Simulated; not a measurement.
# CdN3O6Rb, PBE: a self-consistent calculation at fixed positions

Program: an electronic-structure code (development build), plane waves with its own PAW datasets. The cell is a slab in vacuum. It was generated, and needn't be a real material.

## Input

Lengths are in Å, energies in eV and positions fractional. Keys for the starting density, mixing and convergence are left out.

```yaml
crystal:
  lattice:
    - [5.379802, 0.0, 0.0]
    - [-0.083254, 5.297536, 0.0]
    - [0.0, 0.0, 13.9285]
  atoms:
    - { symbol: Cd, position: [0.956554, 0.986574, 0.115803] }
    - { symbol: "N", position: [0.440303, 0.010585, 0.136975] }
    - { symbol: "N", position: [0.031678, 0.455444, 0.131622] }
    - { symbol: "N", position: [0.980561, 0.078863, 0.288869] }
    - { symbol: O, position: [0.568255, 0.851331, 0.14571] }
    - { symbol: O, position: [0.053411, 0.578262, 0.048806] }
    - { symbol: O, position: [0.75415, 0.075596, 0.342518] }
    - { symbol: O, position: [0.558987, 0.248301, 0.137615] }
    - { symbol: O, position: [0.023416, 0.600992, 0.199867] }
    - { symbol: O, position: [0.143143, 0.078778, 0.336524] }
    - { symbol: Rb, position: [0.468619, 0.564792, 0.32785] }
kpoints:
  mp_grid: { grid: [4, 4, 1], shift: [0.0, 0.5, 0.0] }
magnetization:
  spin_polarized: false
scf:
  occupations: { method: fermi_dirac, width: 0.1196 }
  lower_state_search: "off"
hamiltonian:
  pseudopotentials: { kind: paw }
  xc: pbe
basis:
  ecutwfc: 420
```

## Result

- Free energy: -16067.2423 eV per cell, -1460.6584 eV per atom (its zero depends on the PAW datasets)
- Energy extrapolated to zero smearing: -16067.2409 eV per cell
- Valence electrons: 80
- k-points at the start of the run: 8
- Spin: not polarised

Electrons near each atom are the smooth valence density's integral over a sphere (radii in Å: Cd 1.40, N 1.02, O 0.95, Rb 1.40). The spheres may overlap, only waves up to 11 Å⁻¹ are summed, and the values aren't ionic charges.

| Atom | Electrons |
|---|---|
| Cd 1 | 18.57 |
| N 2 | 6.23 |
| N 3 | 5.85 |
| N 4 | 6.23 |
| O 5 | 6.32 |
| O 6 | 5.78 |
| O 7 | 5.67 |
| O 8 | 5.68 |
| O 9 | 6.01 |
| O 10 | 6.31 |
| Rb 11 | 7.43 |

Long-wave Fourier components of the smooth valence density, as its integral over the cell times exp(-iG·r), in electrons:

| h k l | d, Å | Re | Im |
|---|---|---|---|
| 0 0 1 | 13.928 | 24.5 | -59.2 |
| 0 0 2 | 6.964 | -14.4 | -26.1 |
| 1 0 0 | 5.379 | 18.5 | 4.42 |
| 0 1 0 | 5.298 | 18.7 | -0.05 |
| 1 0 1 | 5.018 | 16.5 | -9.07 |
| 1 0 -1 | 5.018 | 9.19 | 13.1 |
| 0 1 1 | 4.952 | 4.02 | -10.3 |
| 0 1 -1 | 4.952 | 6.24 | 19.5 |
| 0 0 3 | 4.643 | -7.18 | -21.6 |
| 1 0 2 | 4.257 | 6.10 | -13.0 |
| 1 0 -2 | 4.257 | -1.83 | 11.3 |
| 0 1 2 | 4.216 | 1.62 | -6.38 |
| 0 1 -2 | 4.216 | -8.96 | 10.4 |
| 1 -1 0 | 3.804 | 6.16 | 7.80 |

This state isn't known to be the ground state.
